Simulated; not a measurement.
# SmB6, revPBE: a self-consistent calculation at fixed positions

Program: an electronic-structure code (development build), plane waves with its own PAW datasets. The cell is disordered. It was generated, and needn't be a real material.

## Input

Lengths are in Å, energies in eV and positions fractional. Keys for the starting density, mixing and convergence are left out.

```yaml
crystal:
  lattice:
    - [4.476294, 0.368789, 0.261928]
    - [0.080588, 4.42524, -0.828711]
    - [-0.650411, 0.082436, 3.783765]
  atoms:
    - { symbol: Sm, position: [0.368468, 0.887122, 0.177957] }
    - { symbol: B, position: [0.10653, 0.443368, 0.754265] }
    - { symbol: B, position: [0.893729, 0.591081, 0.156398] }
    - { symbol: B, position: [0.951089, 0.881236, 0.627631] }
    - { symbol: B, position: [0.695922, 0.584898, 0.687616] }
    - { symbol: B, position: [0.839866, 0.234544, 0.335407] }
    - { symbol: B, position: [0.501103, 0.253464, 0.767] }
kpoints:
  mp_grid: { grid: [4, 4, 5], shift: [0.5, 0.5, 0.5] }
magnetization:
  spin_polarized: false
scf:
  occupations: { method: fermi_dirac }
  lower_state_search: "off"
hamiltonian:
  pseudopotentials: { kind: paw }
  xc: revpbe
basis:
  ecutwfc: 420
```

## Result

- Free energy: -9183.2815 eV per cell, -1311.8974 eV per atom (its zero depends on the PAW datasets)
- Energy extrapolated to zero smearing: -9182.9735 eV per cell
- Valence electrons: 34
- k-points at the start of the run: 40
- Spin: not polarised

Electrons near each atom are the smooth valence density's integral over a sphere (radii in Å: Sm 1.40, B 1.15). The spheres may overlap, only waves up to 11 Å⁻¹ are summed, and the values aren't ionic charges.

| Atom | Electrons |
|---|---|
| Sm 1 | 13.91 |
| B 2 | 2.78 |
| B 3 | 2.84 |
| B 4 | 2.63 |
| B 5 | 3.01 |
| B 6 | 2.67 |
| B 7 | 2.62 |

Long-wave Fourier components of the smooth valence density, as the integral over the cell of the density times exp(-iG·r), in electrons:

| h k l | d, Å | Re | Im |
|---|---|---|---|
| 1 0 0 | 4.461 | -4.38 | -4.27 |
| 0 1 0 | 4.431 | 5.10 | 6.39 |
| 0 0 1 | 3.771 | 3.03 | -5.93 |
| 1 1 0 | 3.262 | -1.45 | -8.39 |
| 0 1 -1 | 3.121 | -3.29 | 9.61 |
| 1 -1 0 | 3.038 | -8.64 | -3.14 |
| 1 0 -1 | 3.028 | 1.50 | -7.65 |
| 1 0 1 | 2.752 | -7.14 | 0.32 |
| 1 1 -1 | 2.729 | 7.00 | -2.81 |
| 0 1 1 | 2.674 | 6.11 | -3.67 |
| 1 -1 1 | 2.414 | -3.55 | 6.96 |
| 1 -1 -1 | 2.320 | -3.32 | -7.69 |
| 1 1 1 | 2.268 | -7.54 | -2.93 |
| 2 0 0 | 2.230 | 0.16 | 6.43 |

This state isn't known to be the ground state. Spin polarisation was switched off, and a magnetic state may lie much lower.
